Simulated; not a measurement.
# F5Pb2Rb, PBE: a self-consistent calculation at fixed positions

Program: an electronic-structure code (development build), plane waves with its own PAW datasets. The cell is a known structure type with other elements put in, at an estimated volume, with no exact symmetry. It was generated, and needn't be a real material.

## Input

Lengths are in Å, energies in eV and positions fractional. Keys for the starting density, mixing and convergence are left out.

```yaml
crystal:
  lattice:
    - [4.454565, 2.630098, 0.0]
    - [4.495885, -2.630098, 0.0]
    - [0.119799, -0.038595, -6.8631]
  atoms:
    - { symbol: F, position: [0.323, 0.315, 0.2] }
    - { symbol: F, position: [0.584, 0.916, 0.475] }
    - { symbol: Pb, position: [0.695, 0.605, 0.587] }
    - { symbol: F, position: [0.661, 0.673, 0.825] }
    - { symbol: F, position: [0.034, 0.366, 0.533] }
    - { symbol: Pb, position: [0.36, 0.26, 0.437] }
    - { symbol: F, position: [0.47, 0.48, 0.53] }
    - { symbol: Rb, position: [0.0, 0.0, 0.0] }
kpoints:
  mp_grid: { grid: [4, 4, 3], shift: [0.0, 0.0, 0.0] }
magnetization:
  spin_polarized: false
scf:
  occupations: { method: fermi_dirac, width: 0.0161 }
  lower_state_search: "off"
hamiltonian:
  pseudopotentials: { kind: paw }
  xc: pbe
basis:
  ecutwfc: 420
```

## Result

- Free energy: -31081.1367 eV per cell, -3885.1421 eV per atom (its zero depends on the PAW datasets)
- Energy extrapolated to zero smearing: -31081.1360 eV per cell
- Valence electrons: 72
- k-points at the start of the run: 26
- Spin: not polarised

Electrons near each atom are the smooth valence density's integral over a sphere (radii in Å: F 0.96, Pb 1.40, Rb 1.40). The spheres may overlap, only waves up to 11 Å⁻¹ are summed, and the values aren't ionic charges.

| Atom | Electrons |
|---|---|
| F 1 | 7.03 |
| F 2 | 7.51 |
| Pb 3 | 16.50 |
| F 4 | 7.00 |
| F 5 | 7.46 |
| Pb 6 | 16.55 |
| F 7 | 7.42 |
| Rb 8 | 7.45 |

Long-wave Fourier components of the smooth valence density, as its integral over the cell times exp(-iG·r), in electrons:

| h k l | d, Å | Re | Im |
|---|---|---|---|
| 0 0 1 | 6.863 | -28.3 | 2.78 |
| 0 1 0 | 4.550 | -13.0 | -6.42 |
| 1 0 0 | 4.519 | -15.3 | 2.10 |
| 1 1 0 | 4.474 | -17.0 | -5.05 |
| 0 1 1 | 3.817 | -0.40 | 0.02 |
| 1 0 1 | 3.781 | 0.14 | 0.37 |
| 1 1 1 | 3.778 | 32.4 | 5.36 |
| 0 1 -1 | 3.769 | 29.3 | 12.8 |
| 1 0 -1 | 3.768 | 31.9 | -2.03 |
| 1 1 -1 | 3.719 | -0.14 | -0.78 |
| 0 0 2 | 3.432 | 22.5 | -2.87 |
| 0 1 2 | 2.758 | -0.34 | 5.07 |
| 1 1 2 | 2.746 | -4.41 | -5.07 |
| 1 0 2 | 2.738 | 0.09 | -2.44 |

This state isn't known to be the ground state.
